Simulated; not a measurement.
# Lu6Ge10, PBE: a self-consistent calculation at fixed positions

Program: an electronic-structure code (development build), plane waves with its own PAW datasets. The cell is a known structure type with other elements put in, then strained and with its atoms displaced. It was generated, and needn't be a real material.

## Input

Lengths are in Å, energies in eV and positions fractional. Keys for the starting density, mixing and convergence are left out.

```yaml
crystal:
  lattice:
    - [4.689596, 3.766704, -0.027869]
    - [4.689652, -3.766774, 0.005303]
    - [0.022969, 0.042138, -9.556183]
  atoms:
    - { symbol: Lu, position: [0.119028, 0.884395, 0.762018] }
    - { symbol: Lu, position: [0.866888, 0.126239, 0.247969] }
    - { symbol: Lu, position: [0.276321, 0.302012, 0.008923] }
    - { symbol: Lu, position: [0.699627, 0.711875, 0.510379] }
    - { symbol: Lu, position: [0.708316, 0.714423, 0.007308] }
    - { symbol: Lu, position: [0.297182, 0.300778, 0.499071] }
    - { symbol: Ge, position: [0.004733, 0.42353, 0.748341] }
    - { symbol: Ge, position: [0.997497, 0.584925, 0.249436] }
    - { symbol: Ge, position: [0.432075, 0.984276, 0.251436] }
    - { symbol: Ge, position: [0.582374, 0.016378, 0.743421] }
    - { symbol: Ge, position: [0.805618, 0.192385, 0.546224] }
    - { symbol: Ge, position: [0.190112, 0.813777, 0.042151] }
    - { symbol: Ge, position: [0.192826, 0.797403, 0.450496] }
    - { symbol: Ge, position: [0.807092, 0.197714, 0.954989] }
    - { symbol: Ge, position: [0.510507, 0.468486, 0.746851] }
    - { symbol: Ge, position: [0.480456, 0.514661, 0.253738] }
kpoints:
  mp_grid: { grid: [3, 3, 2], shift: [0.5, 0.5, 0.0] }
magnetization:
  spin_polarized: false
scf:
  occupations: { method: fermi_dirac, width: 0.066 }
  lower_state_search: "off"
hamiltonian:
  pseudopotentials: { kind: paw }
  xc: pbe
basis:
  ecutwfc: 420
```

## Result

- Free energy: -131352.4981 eV per cell, -8209.5311 eV per atom (its zero depends on the PAW datasets)
- Energy extrapolated to zero smearing: -131352.4240 eV per cell
- Valence electrons: 290
- k-points at the start of the run: 10
- Spin: not polarised

Electrons near each atom are the smooth valence density's integral over a sphere (radii in Å: Lu 1.40, Ge 1.40). The spheres may overlap, only waves up to 11 Å⁻¹ are summed, and the values aren't ionic charges.

| Atom | Electrons |
|---|---|
| Lu 1 | 22.88 |
| Lu 2 | 22.85 |
| Lu 3 | 22.85 |
| Lu 4 | 22.87 |
| Lu 5 | 22.85 |
| Lu 6 | 22.86 |
| Ge 7 | 12.89 |
| Ge 8 | 12.91 |
| Ge 9 | 12.90 |
| Ge 10 | 12.95 |
| Ge 11 | 12.95 |
| Ge 12 | 12.96 |
| Ge 13 | 12.93 |
| Ge 14 | 12.93 |
| Ge 15 | 12.91 |
| Ge 16 | 12.92 |

Long-wave Fourier components of the smooth valence density, as its integral over the cell times exp(-iG·r), in electrons:

| h k l | d, Å | Re | Im |
|---|---|---|---|
| 0 0 1 | 9.556 | 0.96 | -1.13 |
| 0 1 0 | 5.873 | 3.24 | -0.82 |
| 1 0 0 | 5.873 | 3.92 | 1.04 |
| 1 0 1 | 5.026 | 9.91 | 0.30 |
| 0 1 -1 | 5.013 | 3.11 | -0.29 |
| 0 1 1 | 4.995 | 1.68 | 1.88 |
| 1 0 -1 | 4.982 | 3.20 | -3.14 |
| 0 0 2 | 4.778 | 10.5 | -4.40 |
| 1 1 0 | 4.690 | -0.01 | 5.41 |
| 1 1 1 | 4.218 | -0.47 | -1.65 |
| 1 1 -1 | 4.202 | 0.54 | -3.40 |
| 1 -1 0 | 3.767 | 26.5 | 5.55 |
| 1 0 2 | 3.724 | -8.35 | 1.82 |
| 0 1 -2 | 3.713 | -16.0 | 0.07 |

This state isn't known to be the ground state.
